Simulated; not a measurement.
# Tb2Si4Pd4, PBE: a self-consistent calculation at fixed positions

Program: an electronic-structure code (development build), plane waves with its own PAW datasets. The cell matches entry 1538945 of the Crystallography Open Database, at 1.037 times its volume per atom.

## Input

Lengths are in Å, energies in eV and positions fractional. Keys for the starting density, mixing and convergence are left out.

```yaml
crystal:
  lattice:
    - [0.0, 0.0, 9.99558996]
    - [-4.18490672, 4.18490672, 0.0]
    - [2.09245336, 2.09245336, -4.99779498]
  atoms:
    - { symbol: Tb, position: [0.0, 0.0, 0.0], spin: 6.0 }
    - { symbol: Tb, position: [0.5, 0.5, 0.0], spin: -6.0 }
    - { symbol: Si, position: [0.385, 0.0, 0.0], spin: 0.0 }
    - { symbol: Si, position: [0.885, 0.5, 0.0], spin: 0.0 }
    - { symbol: Si, position: [0.115, 0.5, 0.0], spin: 0.0 }
    - { symbol: Si, position: [0.615, 0.0, 0.0], spin: 0.0 }
    - { symbol: Pd, position: [0.0, 0.75, 0.5], spin: 1.0 }
    - { symbol: Pd, position: [0.5, 0.25, 0.5], spin: -1.0 }
    - { symbol: Pd, position: [0.0, 0.25, 0.5], spin: 1.0 }
    - { symbol: Pd, position: [0.5, 0.75, 0.5], spin: -1.0 }
kpoints:
  mp_grid: { grid: [4, 3, 6], shift: [0.5, 0.0, 0.5] }
magnetization:
  spin_polarized: true
scf:
  occupations: { method: fermi_dirac }
hamiltonian:
  pseudopotentials: { kind: paw }
  xc: pbe
basis:
  ecutwfc: 420
```

## Result

- Free energy: -50331.4915 eV per cell, -5033.1491 eV per atom (its zero depends on the PAW datasets)
- Energy extrapolated to zero smearing: -50331.2522 eV per cell
- Valence electrons: 126
- k-points at the start of the run: 24
- Spin: collinear
- Total spin moment of the cell: about 0.0 μB

Electrons near each atom are the smooth valence density's integral over a sphere (radii in Å: Tb 1.40, Si 1.40, Pd 1.40). The spheres may overlap, only waves up to 11 Å⁻¹ are summed, and the values aren't ionic charges. The spin moments are the program's own, from other spheres that don't overlap.

| Atom | Electrons | Spin moment, μB |
|---|---|---|
| Tb 1 | 16.69 | 5.86 |
| Tb 2 | 16.69 | -5.86 |
| Si 3 | 3.66 | 0.00 |
| Si 4 | 3.66 | 0.00 |
| Si 5 | 3.66 | 0.00 |
| Si 6 | 3.66 | 0.00 |
| Pd 7 | 17.49 | 0.00 |
| Pd 8 | 17.49 | 0.00 |
| Pd 9 | 17.49 | 0.00 |
| Pd 10 | 17.49 | 0.00 |

Long-wave Fourier components of the smooth valence density, as its integral over the cell times exp(-iG·r), in electrons:

| h k l | d, Å | Re | Im |
|---|---|---|---|
| 2 0 -1 | 4.998 | -28.9 | 0.00 |
| 1 1 0 | 3.860 | 21.6 | 0.00 |
| 1 1 -1 | 3.860 | 21.6 | 0.00 |
| 1 -1 0 | 3.860 | 21.6 | 0.00 |
| 1 -1 -1 | 3.860 | 21.6 | 0.00 |
| 0 0 1 | 2.959 | -19.3 | 0.00 |
| 0 2 0 | 2.959 | -19.3 | 0.00 |
| 3 1 -2 | 2.607 | 21.8 | 0.00 |
| 3 1 -1 | 2.607 | 21.8 | 0.00 |
| 3 -1 -2 | 2.607 | 21.8 | 0.00 |
| 3 -1 -1 | 2.607 | 21.8 | 0.00 |
| 2 0 0 | 2.546 | 60.3 | 0.00 |
| 2 0 -2 | 2.546 | 60.3 | 0.00 |
| 2 2 -1 | 2.546 | 60.3 | 0.00 |

This state isn't known to be the ground state. An open f shell has many self-consistent states, and a run often ends in a higher one.
